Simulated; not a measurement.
# YPd2Si, r2SCAN0: a self-consistent calculation at fixed positions

Program: an electronic-structure code (development build), plane waves with its own PAW datasets. The cell is a known structure type with other elements put in, then strained and with its atoms displaced. It was generated, and needn't be a real material.

## Input

Lengths are in Å, energies in eV and positions fractional. Keys for the starting density, mixing and convergence are left out.

```yaml
crystal:
  lattice:
    - [-0.005234, 3.276278, 3.28178]
    - [3.273627, -0.000493, 3.27704]
    - [3.272076, 3.269986, 0.001058]
  atoms:
    - { symbol: "Y", position: [0.472734, 0.494988, 0.531337] }
    - { symbol: Pd, position: [0.248322, 0.222003, 0.248705] }
    - { symbol: Pd, position: [0.740887, 0.720715, 0.753498] }
    - { symbol: Si, position: [0.979745, 0.018125, 0.993792] }
kpoints:
  mp_grid: { grid: [3, 3, 3], shift: [0, 0, 0] }
magnetization:
  spin_polarized: false
scf:
  occupations: { method: fermi_dirac }
hamiltonian:
  pseudopotentials: { kind: paw }
  xc: r2scan0
basis:
  ecutwfc: 500
```

## Result

The hybrid ran on the mesh above. Its free energy and density were then corrected to a 5×5×5 mesh, by adding the change that an r2SCAN run showed between the two meshes.

- Free energy: -18470.5197 eV per cell, -4617.6299 eV per atom (its zero depends on the PAW datasets)
- Valence electrons: 51
- k-points at the start of the run: 14
- Spin: not polarised

Electrons near each atom are the smooth valence density's integral over a sphere (radii in Å: Y 1.40, Pd 1.40, Si 1.40). The spheres may overlap, only waves up to 11 Å⁻¹ are summed, and the values aren't ionic charges.

| Atom | Electrons |
|---|---|
| Y 1 | 8.96 |
| Pd 2 | 17.46 |
| Pd 3 | 17.46 |
| Si 4 | 3.14 |

Long-wave Fourier components of the smooth valence density, as the integral over the cell of the density times exp(-iG·r), in electrons:

| h k l | d, Å | Re | Im |
|---|---|---|---|
| 1 0 0 | 3.789 | -5.36 | -0.93 |
| 0 1 0 | 3.782 | -4.92 | -0.41 |
| 1 1 1 | 3.781 | -4.47 | 0.14 |
| 0 0 1 | 3.779 | -4.25 | 1.37 |
| 1 1 0 | 3.279 | -17.5 | -4.16 |
| 0 1 1 | 3.276 | -17.7 | -5.41 |
| 1 0 1 | 3.273 | -18.0 | -0.59 |
| 2 1 1 | 2.319 | 21.5 | 5.02 |
| 1 0 -1 | 2.319 | 21.8 | 2.05 |
| 1 -1 0 | 2.318 | 21.8 | -2.11 |
| 1 2 1 | 2.316 | 20.6 | 7.00 |
| 0 1 -1 | 2.314 | 21.6 | 4.16 |
| 1 1 2 | 2.313 | 21.6 | 2.96 |
| 2 1 0 | 1.979 | -1.91 | -0.82 |

This state isn't known to be the ground state.
